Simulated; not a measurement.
# Lu2Cl4Cu2, a composed functional: a self-consistent calculation at fixed positions

Program: an electronic-structure code (development build), plane waves with its own PAW datasets. The cell is a known structure type with other elements put in, at an estimated volume. It was generated, and needn't be a real material.

## Input

Lengths are in Å, energies in eV and positions fractional. Keys for the starting density, mixing and convergence are left out.

```yaml
crystal:
  lattice:
    - [0.0, 3.985522, 0.0]
    - [3.985522, 0.0, 0.0]
    - [1.992761, 1.992761, -10.086309]
  atoms:
    - { symbol: Lu, position: [0.117, 0.117, 0.766] }
    - { symbol: Lu, position: [0.883, 0.883, 0.234] }
    - { symbol: Cl, position: [0.342, 0.342, 0.316] }
    - { symbol: Cl, position: [0.658, 0.658, 0.684] }
    - { symbol: Cu, position: [0.75, 0.25, 0.5] }
    - { symbol: Cu, position: [0.25, 0.75, 0.5] }
    - { symbol: Cl, position: [0.5, 0.0, 0.0] }
    - { symbol: Cl, position: [0.0, 0.5, 0.0] }
kpoints:
  mp_grid: { grid: [3, 3, 1], shift: [0, 0, 0] }
magnetization:
  spin_polarized: false
scf:
  occupations: { method: fermi_dirac, width: 0.0922 }
hamiltonian:
  pseudopotentials: { kind: paw }
  xc:
    exchange: pbe
    correlation: pbe
    exx: { coeff: 0.305, omega: 0.219 }
basis:
  ecutwfc: 420
```

## Result

The hybrid ran on the mesh above. Its free energy and density were then corrected to a 5×5×2 mesh, by adding the change that a PBE run showed between the two meshes.

- Free energy: -47037.7672 eV per cell, -5879.7209 eV per atom (its zero depends on the PAW datasets)
- Valence electrons: 116
- k-points at the start of the run: 4
- Spin: not polarised

Electrons near each atom are the smooth valence density's integral over a sphere (radii in Å: Lu 1.40, Cl 1.28, Cu 1.40). The spheres may overlap, only waves up to 11 Å⁻¹ are summed, and the values aren't ionic charges.

| Atom | Electrons |
|---|---|
| Lu 1 | 22.52 |
| Lu 2 | 22.52 |
| Cl 3 | 6.25 |
| Cl 4 | 6.25 |
| Cu 5 | 18.27 |
| Cu 6 | 18.27 |
| Cl 7 | 6.30 |
| Cl 8 | 6.30 |

Long-wave Fourier components of the smooth valence density, as its integral over the cell times exp(-iG·r), in electrons:

| h k l | d, Å | Re | Im |
|---|---|---|---|
| 0 0 1 | 10.086 | -24.3 | 0.00 |
| 0 0 2 | 5.043 | -3.02 | 0.00 |
| 0 1 0 | 3.910 | 23.6 | 0.00 |
| 0 1 1 | 3.910 | 23.6 | 0.00 |
| 1 0 0 | 3.910 | 23.6 | 0.00 |
| 1 0 1 | 3.910 | 23.6 | 0.00 |
| 0 1 2 | 3.429 | -13.8 | 0.00 |
| 0 1 -1 | 3.429 | -13.8 | 0.00 |
| 1 0 2 | 3.429 | -13.8 | 0.00 |
| 1 0 -1 | 3.429 | -13.8 | 0.00 |
| 0 0 3 | 3.362 | -25.6 | 0.00 |
| 0 1 3 | 2.835 | -29.8 | 0.00 |
| 0 1 -2 | 2.835 | -29.8 | 0.00 |
| 1 0 3 | 2.835 | -29.8 | 0.00 |

This state isn't known to be the ground state.
